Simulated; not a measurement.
# Au12Si4, r2SCAN: a self-consistent calculation at fixed positions

Program: an electronic-structure code (development build), plane waves with its own PAW datasets. The cell is a known structure type with other elements put in, then strained and with its atoms displaced. It was generated, and needn't be a real material.

## Input

Lengths are in Å, energies in eV and positions fractional. Keys for the starting density, mixing and convergence are left out.

```yaml
crystal:
  lattice:
    - [6.453798, 0.053776, -0.129127]
    - [0.067051, 7.977425, 0.08412]
    - [-0.111718, 0.05837, 5.426786]
  atoms:
    - { symbol: Au, position: [0.02621, 0.288275, 0.883561] }
    - { symbol: Au, position: [0.419723, 0.754816, 0.327976] }
    - { symbol: Au, position: [0.582495, 0.24398, 0.71203] }
    - { symbol: Au, position: [0.99785, 0.70527, 0.122398] }
    - { symbol: Si, position: [0.848863, 0.26704, 0.435237] }
    - { symbol: Si, position: [0.645851, 0.738636, 0.941748] }
    - { symbol: Si, position: [0.385077, 0.234518, 0.00724] }
    - { symbol: Si, position: [0.148152, 0.745274, 0.552339] }
    - { symbol: Au, position: [0.189459, 0.059705, 0.316865] }
    - { symbol: Au, position: [0.297369, 0.952947, 0.872398] }
    - { symbol: Au, position: [0.729482, 0.398472, 0.137992] }
    - { symbol: Au, position: [0.839505, 0.54079, 0.678226] }
    - { symbol: Au, position: [0.809606, 0.929023, 0.630771] }
    - { symbol: Au, position: [0.703907, 0.075676, 0.203956] }
    - { symbol: Au, position: [0.301018, 0.564473, 0.815244] }
    - { symbol: Au, position: [0.182485, 0.40325, 0.322099] }
kpoints:
  mp_grid: { grid: [3, 3, 4], shift: [0.5, 0.0, 0.0] }
magnetization:
  spin_polarized: false
scf:
  occupations: { method: fermi_dirac }
  lower_state_search: "off"
hamiltonian:
  pseudopotentials: { kind: paw }
  xc: r2scan
basis:
  ecutwfc: 500
```

## Result

- Free energy: -160511.0359 eV per cell, -10031.9397 eV per atom (its zero depends on the PAW datasets)
- Energy extrapolated to zero smearing: -160510.9488 eV per cell
- Valence electrons: 244
- k-points at the start of the run: 19
- Spin: not polarised

Electrons near each atom are the smooth valence density's integral over a sphere (radii in Å: Au 1.40, Si 1.40). The spheres may overlap, only waves up to 11 Å⁻¹ are summed, and the values aren't ionic charges.

| Atom | Electrons |
|---|---|
| Au 1 | 18.14 |
| Au 2 | 18.03 |
| Au 3 | 18.26 |
| Au 4 | 17.95 |
| Si 5 | 4.84 |
| Si 6 | 3.43 |
| Si 7 | 4.30 |
| Si 8 | 4.15 |
| Au 9 | 17.90 |
| Au 10 | 17.93 |
| Au 11 | 18.35 |
| Au 12 | 18.04 |
| Au 13 | 17.88 |
| Au 14 | 18.12 |
| Au 15 | 18.03 |
| Au 16 | 17.94 |

Long-wave Fourier components of the smooth valence density, as its integral over the cell times exp(-iG·r), in electrons:

| h k l | d, Å | Re | Im |
|---|---|---|---|
| 0 1 0 | 7.975 | -5.24 | -11.1 |
| 1 0 0 | 6.449 | 14.7 | -2.27 |
| 0 0 1 | 5.423 | 13.3 | -2.65 |
| 1 1 0 | 5.058 | 2.00 | -2.08 |
| 1 -1 0 | 4.973 | -30.5 | -0.19 |
| 0 1 1 | 4.530 | -6.12 | -16.8 |
| 0 1 -1 | 4.439 | -10.6 | 3.42 |
| 1 0 -1 | 4.237 | 15.6 | -1.67 |
| 1 0 1 | 4.069 | -2.63 | -8.32 |
| 0 2 0 | 3.988 | 10.1 | 5.82 |
| 1 -1 -1 | 3.750 | -23.8 | -14.5 |
| 1 1 -1 | 3.733 | 11.8 | -6.33 |
| 1 1 1 | 3.666 | -2.79 | -8.83 |
| 1 -1 1 | 3.585 | -8.70 | -10.2 |

This state isn't known to be the ground state.
